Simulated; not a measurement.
# V2Cl4, PBE +U with spin-orbit coupling: a self-consistent calculation at fixed positions

Program: an electronic-structure code (development build), plane waves with its own PAW datasets. The cell is a known structure type with other elements put in, at an estimated volume. It was generated, and needn't be a real material.

## Input

Lengths are in Å, energies in eV and positions fractional. Keys for the starting density, mixing and convergence are left out.

```yaml
crystal:
  lattice:
    - [5.87845992, 0.0, 0.0]
    - [0.0, 5.87845992, 0.0]
    - [0.0, 0.0, 3.86421548]
  atoms:
    - { symbol: V, position: [0.0, 0.0, 0.0] }
    - { symbol: V, position: [0.5, 0.5, 0.5] }
    - { symbol: Cl, position: [0.304, 0.304, 0.0] }
    - { symbol: Cl, position: [0.696, 0.696, 0.0] }
    - { symbol: Cl, position: [0.804, 0.196, 0.5] }
    - { symbol: Cl, position: [0.196, 0.804, 0.5] }
kpoints:
  mp_grid: { grid: [3, 3, 5], shift: [0.5, 0.5, 0.5] }
magnetization:
  noncollinear: true
  spin_orbit: true
scf:
  occupations: { method: fermi_dirac, width: 0.0896 }
hamiltonian:
  pseudopotentials: { kind: paw_fr }
  xc: pbe
  hubbard:
    projectors: all-electron-ortho-atomic
    sites: [{ species: V, l: d, u_eff: 2.9 }]
basis:
  ecutwfc: 420
```

## Result

- Free energy: -10142.8061 eV per cell, -1690.4677 eV per atom (its zero depends on the PAW datasets)
- Energy extrapolated to zero smearing: -10142.7354 eV per cell
- Valence electrons: 54
- k-points at the start of the run: 23 (the crystal's symmetry wasn't imposed)
- Spin: spinor wavefunctions, with every site's spin moment under 0.01 μB

Electrons near each atom are the smooth valence density's integral over a sphere (radii in Å: V 1.40, Cl 1.28). The spheres may overlap, only waves up to 11 Å⁻¹ are summed, and the values aren't ionic charges.

| Atom | Electrons |
|---|---|
| V 1 | 11.83 |
| V 2 | 11.80 |
| Cl 3 | 6.27 |
| Cl 4 | 6.27 |
| Cl 5 | 6.27 |
| Cl 6 | 6.27 |

Eigenvalues of the Hubbard occupation matrices (spin and orbital together):

- V 1 3d: 0.04 0.04 0.13 0.13 0.14 0.14 0.56 0.56 0.97 0.97
- V 2 3d: 0.04 0.04 0.15 0.15 0.15 0.15 0.50 0.50 0.98 0.98

Long-wave Fourier components of the smooth valence density, as the integral over the cell of the density times exp(-iG·r), in electrons:

| h k l | d, Å | Re | Im |
|---|---|---|---|
| 0 1 0 | 5.878 | 0.02 | 0.00 |
| 1 0 0 | 5.878 | 0.02 | 0.00 |
| 1 1 0 | 4.157 | 21.9 | 0.00 |
| 1 -1 0 | 4.157 | 21.9 | 0.00 |
| 0 1 1 | 3.229 | 12.2 | 0.00 |
| 0 1 -1 | 3.229 | 12.2 | 0.00 |
| 1 0 1 | 3.229 | 12.2 | 0.00 |
| 1 0 -1 | 3.229 | 12.2 | 0.00 |
| 0 2 0 | 2.939 | 5.88 | 0.00 |
| 2 0 0 | 2.939 | 5.88 | 0.00 |
| 1 1 1 | 2.830 | -11.4 | 0.00 |
| 1 1 -1 | 2.830 | -11.4 | 0.00 |
| 1 -1 1 | 2.830 | 11.4 | 0.00 |
| 1 -1 -1 | 2.830 | 11.4 | 0.00 |

A later search on this cell and these settings reached a state 834 meV per atom lower, so the state above isn't the ground state.
